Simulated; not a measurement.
# Ca2Pb5, PBE: a self-consistent calculation at fixed positions

Program: an electronic-structure code (development build), plane waves with its own PAW datasets. The cell is a crystal's, with a point defect. It was generated, and needn't be a real material.

## Input

Lengths are in Å, energies in eV and positions fractional. Keys for the starting density, mixing and convergence are left out.

```yaml
crystal:
  lattice:
    - [4.848242, -0.053531, -4.873379]
    - [-0.00306, 4.849946, 0.050471]
    - [4.84027, 0.047411, 4.865406]
  atoms:
    - { symbol: Ca, position: [0.986986, 0.003834, 0.029522] }
    - { symbol: Ca, position: [0.542786, 0.025927, 0.453778] }
    - { symbol: Pb, position: [0.23771, 0.495381, 0.719392] }
    - { symbol: Pb, position: [0.747181, 0.49288, 0.223689] }
    - { symbol: Pb, position: [0.998403, 0.01727, 0.502409] }
    - { symbol: Pb, position: [0.25554, 0.499863, 0.231746] }
    - { symbol: Pb, position: [0.756164, 0.521065, 0.747262] }
kpoints:
  mp_grid: { grid: [3, 4, 3], shift: [0.5, 0.5, 0.5] }
magnetization:
  spin_polarized: false
scf:
  occupations: { method: fermi_dirac }
  lower_state_search: "off"
hamiltonian:
  pseudopotentials: { kind: paw }
  xc: pbe
basis:
  ecutwfc: 420
```

## Result

- Free energy: -63167.3590 eV per cell, -9023.9084 eV per atom (its zero depends on the PAW datasets)
- Energy extrapolated to zero smearing: -63167.3039 eV per cell
- Valence electrons: 90
- k-points at the start of the run: 18
- Spin: not polarised

Electrons near each atom are the smooth valence density's integral over a sphere (radii in Å: Ca 1.40, Pb 1.40). The spheres may overlap, only waves up to 11 Å⁻¹ are summed, and the values aren't ionic charges.

| Atom | Electrons |
|---|---|
| Ca 1 | 8.43 |
| Ca 2 | 8.42 |
| Pb 3 | 11.99 |
| Pb 4 | 12.08 |
| Pb 5 | 12.05 |
| Pb 6 | 12.02 |
| Pb 7 | 12.02 |

Long-wave Fourier components of the smooth valence density, as its integral over the cell times exp(-iG·r), in electrons:

| h k l | d, Å | Re | Im |
|---|---|---|---|
| 1 0 0 | 6.873 | 13.2 | 3.19 |
| 0 0 1 | 6.862 | -11.1 | -3.91 |
| 1 0 -1 | 4.869 | 3.04 | -1.67 |
| 0 1 0 | 4.849 | -17.0 | -1.96 |
| 1 0 1 | 4.844 | 3.85 | 3.61 |
| 1 -1 0 | 3.992 | 10.0 | 2.59 |
| 0 1 1 | 3.986 | -11.7 | -1.10 |
| 0 1 -1 | 3.935 | -8.08 | 4.86 |
| 1 1 0 | 3.934 | 8.35 | 2.41 |
| 1 -1 -1 | 3.472 | 2.96 | -3.98 |
| 2 0 0 | 3.437 | -14.1 | -2.33 |
| 0 0 2 | 3.431 | -13.3 | -7.25 |
| 1 -1 1 | 3.429 | 3.86 | -1.85 |
| 1 1 1 | 3.425 | 4.11 | -5.74 |

This state isn't known to be the ground state.
